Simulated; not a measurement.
# S20Ga5In5Cd5, a composed functional: a self-consistent calculation at fixed positions

Program: an electronic-structure code (development build), plane waves with its own PAW datasets. The cell is a slab in vacuum. It was generated, and needn't be a real material.

## Input

Lengths are in Å, energies in eV and positions fractional. Keys for the starting density, mixing and convergence are left out.

```yaml
crystal:
  lattice:
    - [12.573222, 0.0, 0.0]
    - [-0.098626, 3.930371, 0.0]
    - [0.0, 0.0, 27.528917]
  atoms:
    - { symbol: S, position: [0.341862, 0.618635, 0.106261] }
    - { symbol: S, position: [0.341264, 0.107021, 0.229238] }
    - { symbol: S, position: [0.327179, 0.620197, 0.364466] }
    - { symbol: S, position: [0.347871, 0.121081, 0.486988] }
    - { symbol: S, position: [0.31874, 0.620309, 0.603527] }
    - { symbol: S, position: [0.085977, 0.050475, 0.059588] }
    - { symbol: S, position: [0.108113, 0.629292, 0.196866] }
    - { symbol: S, position: [0.090313, 0.130037, 0.304504] }
    - { symbol: S, position: [0.089768, 0.622955, 0.441873] }
    - { symbol: S, position: [0.088024, 0.106683, 0.559699] }
    - { symbol: Ga, position: [0.291431, 0.141335, 0.056388] }
    - { symbol: Ga, position: [0.276151, 0.576169, 0.194735] }
    - { symbol: Ga, position: [0.280737, 0.174236, 0.308973] }
    - { symbol: Ga, position: [0.306299, 0.604991, 0.430146] }
    - { symbol: Ga, position: [0.270162, 0.137798, 0.557849] }
    - { symbol: In, position: [0.788001, 0.108742, 0.067781] }
    - { symbol: In, position: [0.808176, 0.63635, 0.180377] }
    - { symbol: In, position: [0.818722, 0.127504, 0.31143] }
    - { symbol: In, position: [0.807058, 0.557639, 0.435833] }
    - { symbol: In, position: [0.812197, 0.175923, 0.559254] }
    - { symbol: Cd, position: [0.541152, 0.567295, 0.102359] }
    - { symbol: Cd, position: [0.526451, 0.045591, 0.22514] }
    - { symbol: Cd, position: [0.525223, 0.614631, 0.359334] }
    - { symbol: Cd, position: [0.539889, 0.224409, 0.478792] }
    - { symbol: Cd, position: [0.561533, 0.6487, 0.605895] }
    - { symbol: S, position: [0.940648, 0.589727, 0.025804] }
    - { symbol: S, position: [0.923017, 0.135343, 0.132071] }
    - { symbol: S, position: [0.934922, 0.64998, 0.275651] }
    - { symbol: S, position: [0.934645, 0.153895, 0.397935] }
    - { symbol: S, position: [0.943936, 0.723893, 0.511273] }
    - { symbol: S, position: [0.575256, 0.078579, 0.052942] }
    - { symbol: S, position: [0.612316, 0.612173, 0.182202] }
    - { symbol: S, position: [0.586103, 0.140025, 0.308039] }
    - { symbol: S, position: [0.626513, 0.627075, 0.440098] }
    - { symbol: S, position: [0.593969, 0.150397, 0.57003] }
kpoints:
  mp_grid: { grid: [2, 5, 1], shift: [0.5, 0.5, 0.0] }
magnetization:
  spin_polarized: false
scf:
  occupations: { method: gaussian, width: 0.165 }
  lower_state_search: "off"
hamiltonian:
  pseudopotentials: { kind: paw }
  xc:
    exchange: { pbe: { weight: 1.0, kappa: 0.662, mu: 0.1426 } }
    correlation: lda
basis:
  ecutwfc: 420
```

## Result

- Free energy: -106106.7264 eV per cell, -3031.6208 eV per atom (its zero depends on the PAW datasets)
- Energy extrapolated to zero smearing: -106106.5944 eV per cell
- Valence electrons: 350
- k-points at the start of the run: 5
- Spin: not polarised

Electrons near each atom are the smooth valence density's integral over a sphere (radii in Å: S 1.32, Ga 1.40, In 1.40, Cd 1.40). The spheres may overlap, only waves up to 11 Å⁻¹ are summed, and the values aren't ionic charges.

| Atom | Electrons |
|---|---|
| S 1 | 5.35 |
| S 2 | 5.55 |
| S 3 | 5.87 |
| S 4 | 5.45 |
| S 5 | 5.21 |
| S 6 | 4.94 |
| S 7 | 5.21 |
| S 8 | 5.05 |
| S 9 | 4.95 |
| S 10 | 5.10 |
| Ga 11 | 11.75 |
| Ga 12 | 12.28 |
| Ga 13 | 12.00 |
| Ga 14 | 12.55 |
| Ga 15 | 12.23 |
| In 16 | 11.34 |
| In 17 | 11.34 |
| In 18 | 11.33 |
| In 19 | 11.52 |
| In 20 | 11.30 |
| Cd 21 | 18.98 |
| Cd 22 | 18.97 |
| Cd 23 | 18.81 |
| Cd 24 | 18.97 |
| Cd 25 | 18.94 |
| S 26 | 4.92 |
| S 27 | 5.13 |
| S 28 | 5.09 |
| S 29 | 5.09 |
| S 30 | 5.04 |
| S 31 | 5.31 |
| S 32 | 5.53 |
| S 33 | 5.38 |
| S 34 | 5.64 |
| S 35 | 5.62 |

Long-wave Fourier components of the smooth valence density, as its integral over the cell times exp(-iG·r), in electrons:

| h k l | d, Å | Re | Im |
|---|---|---|---|
| 0 0 1 | 27.529 | -73.8 | -147 |
| 0 0 2 | 13.764 | 41.1 | -51.2 |
| 1 0 0 | 12.569 | -72.9 | 7.59 |
| 1 0 1 | 11.434 | 24.1 | 25.2 |
| 1 0 -1 | 11.434 | 24.4 | -25.2 |
| 1 0 2 | 9.282 | 4.52 | 24.5 |
| 1 0 -2 | 9.282 | -8.02 | -10.9 |
| 0 0 3 | 9.176 | -24.2 | -7.26 |
| 1 0 3 | 7.411 | 13.6 | -3.62 |
| 1 0 -3 | 7.411 | -1.81 | -4.55 |
| 0 0 4 | 6.882 | -13.4 | -45.0 |
| 2 0 0 | 6.285 | 7.84 | 12.5 |
| 2 0 1 | 6.127 | 10.8 | -0.40 |
| 2 0 -1 | 6.127 | -22.1 | 4.15 |

This state isn't known to be the ground state.
